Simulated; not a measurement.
# N, PBE: a self-consistent calculation at fixed positions

Program: an electronic-structure code (development build), plane waves with its own PAW datasets. The system is an isolated atom, molecule or cluster in a periodic box.

## Input

Lengths are in Å, energies in eV and positions fractional. Keys for the starting density, mixing and convergence are left out.

```yaml
crystal:
  lattice:
    - [6.34762, 0.0, 0.0]
    - [0.0, 7.809778, 0.0]
    - [0.0, 0.0, 9.000398]
  atoms:
    - { symbol: "N", position: [0.918455, 0.005473, 0.600314] }
kpoints:
  mp_grid: { grid: [1, 1, 1], shift: [0.0, 0.0, 0.0] }
magnetization:
  spin_polarized: false
scf:
  occupations: { method: fermi_dirac }
  lower_state_search: "off"
hamiltonian:
  pseudopotentials: { kind: paw }
  xc: pbe
basis:
  ecutwfc: 420
```

## Result

- Free energy: -376.0195 eV per cell, -376.0195 eV per atom (its zero depends on the PAW datasets)
- Energy extrapolated to zero smearing: -375.8116 eV per cell
- Valence electrons: 5
- k-points at the start of the run: 1
- Spin: not polarised

Electrons near each atom are the smooth valence density's integral over a sphere (radii in Å: N 1.02). The spheres may overlap, only waves up to 11 Å⁻¹ are summed, and the values aren't ionic charges.

| Atom | Electrons |
|---|---|
| N 1 | 3.99 |

Long-wave Fourier components of the smooth valence density, as its integral over the cell times exp(-iG·r), in electrons:

| h k l | d, Å | Re | Im |
|---|---|---|---|
| 0 0 1 | 9.000 | -3.81 | 2.78 |
| 0 1 0 | 7.810 | 4.63 | -0.16 |
| 1 0 0 | 6.348 | 3.89 | 2.19 |
| 0 1 1 | 5.899 | -3.45 | 2.70 |
| 0 1 -1 | 5.899 | -3.62 | -2.46 |
| 1 0 1 | 5.187 | -4.19 | 0.50 |
| 1 0 -1 | 5.187 | -1.75 | -3.84 |
| 1 1 0 | 4.926 | 3.68 | 1.91 |
| 1 -1 0 | 4.926 | 3.54 | 2.16 |
| 0 0 2 | 4.500 | 1.22 | -3.81 |
| 1 1 1 | 4.321 | -3.88 | 0.60 |
| 1 1 -1 | 4.321 | -1.75 | -3.52 |
| 1 -1 1 | 4.321 | -3.92 | 0.33 |
| 1 -1 -1 | 4.321 | -1.51 | -3.63 |

This state isn't known to be the ground state.
